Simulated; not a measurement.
# Ga8Ni2La2, a composed functional: a self-consistent calculation at fixed positions

Program: an electronic-structure code (development build), plane waves with its own PAW datasets. The cell is a known structure type with other elements put in, then strained and with its atoms displaced. It was generated, and needn't be a real material.

## Input

Lengths are in Å, energies in eV and positions fractional. Keys for the starting density, mixing and convergence are left out.

```yaml
crystal:
  lattice:
    - [4.139776, -0.001097, -0.000158]
    - [2.071956, -7.804715, -0.000307]
    - [0.000255, -0.000195, -6.672404]
  atoms:
    - { symbol: Ga, position: [0.490664, 0.983653, 0.985717] }
    - { symbol: Ga, position: [0.513536, 0.020339, 0.509345] }
    - { symbol: Ni, position: [0.773751, 0.452419, 0.753311] }
    - { symbol: Ni, position: [0.225445, 0.567181, 0.211449] }
    - { symbol: Ga, position: [0.326869, 0.381197, 0.967305] }
    - { symbol: Ga, position: [0.687074, 0.618987, 0.425432] }
    - { symbol: Ga, position: [0.628157, 0.633651, 0.06939] }
    - { symbol: Ga, position: [0.350172, 0.368818, 0.560499] }
    - { symbol: La, position: [0.142583, 0.760861, 0.738199] }
    - { symbol: La, position: [0.878008, 0.24545, 0.249365] }
    - { symbol: Ga, position: [0.924275, 0.159719, 0.723546] }
    - { symbol: Ga, position: [0.063033, 0.857338, 0.271674] }
kpoints:
  mp_grid: { grid: [5, 3, 3], shift: [0.0, 0.0, 0.5] }
magnetization:
  spin_polarized: false
scf:
  occupations: { method: fermi_dirac }
  lower_state_search: "off"
hamiltonian:
  pseudopotentials: { kind: paw }
  xc: { exchange: { rpbe: 0.79, b88: 0.21 }, correlation: pbe }
basis:
  ecutwfc: 420
```

## Result

- Free energy: -54536.9478 eV per cell, -4544.7456 eV per atom (its zero depends on the PAW datasets)
- Energy extrapolated to zero smearing: -54536.8747 eV per cell
- Valence electrons: 162
- k-points at the start of the run: 23
- Spin: not polarised

Electrons near each atom are the smooth valence density's integral over a sphere (radii in Å: Ga 1.40, Ni 1.38, La 1.40). The spheres may overlap, only waves up to 11 Å⁻¹ are summed, and the values aren't ionic charges.

| Atom | Electrons |
|---|---|
| Ga 1 | 11.87 |
| Ga 2 | 11.98 |
| Ni 3 | 17.89 |
| Ni 4 | 18.23 |
| Ga 5 | 12.32 |
| Ga 6 | 12.22 |
| Ga 7 | 12.55 |
| Ga 8 | 12.17 |
| La 9 | 8.31 |
| La 10 | 8.35 |
| Ga 11 | 12.10 |
| Ga 12 | 12.07 |

Long-wave Fourier components of the smooth valence density, as its integral over the cell times exp(-iG·r), in electrons:

| h k l | d, Å | Re | Im |
|---|---|---|---|
| 0 1 0 | 7.804 | -27.2 | 1.03 |
| 0 0 1 | 6.672 | 0.98 | -1.38 |
| 0 1 1 | 5.072 | 19.6 | 7.01 |
| 0 1 -1 | 5.071 | -32.2 | 2.62 |
| 1 1 0 | 4.002 | 4.13 | -0.77 |
| 1 0 0 | 4.001 | -11.4 | -0.02 |
| 0 2 0 | 3.902 | 24.1 | -2.12 |
| 1 1 1 | 3.432 | 17.2 | -2.93 |
| 1 1 -1 | 3.432 | -17.8 | 1.14 |
| 1 0 1 | 3.431 | -21.6 | -8.08 |
| 1 0 -1 | 3.431 | 13.3 | -6.50 |
| 0 2 1 | 3.369 | -11.7 | 4.56 |
| 0 2 -1 | 3.368 | 19.2 | 0.33 |
| 0 0 2 | 3.336 | -8.13 | -9.20 |

This state isn't known to be the ground state.
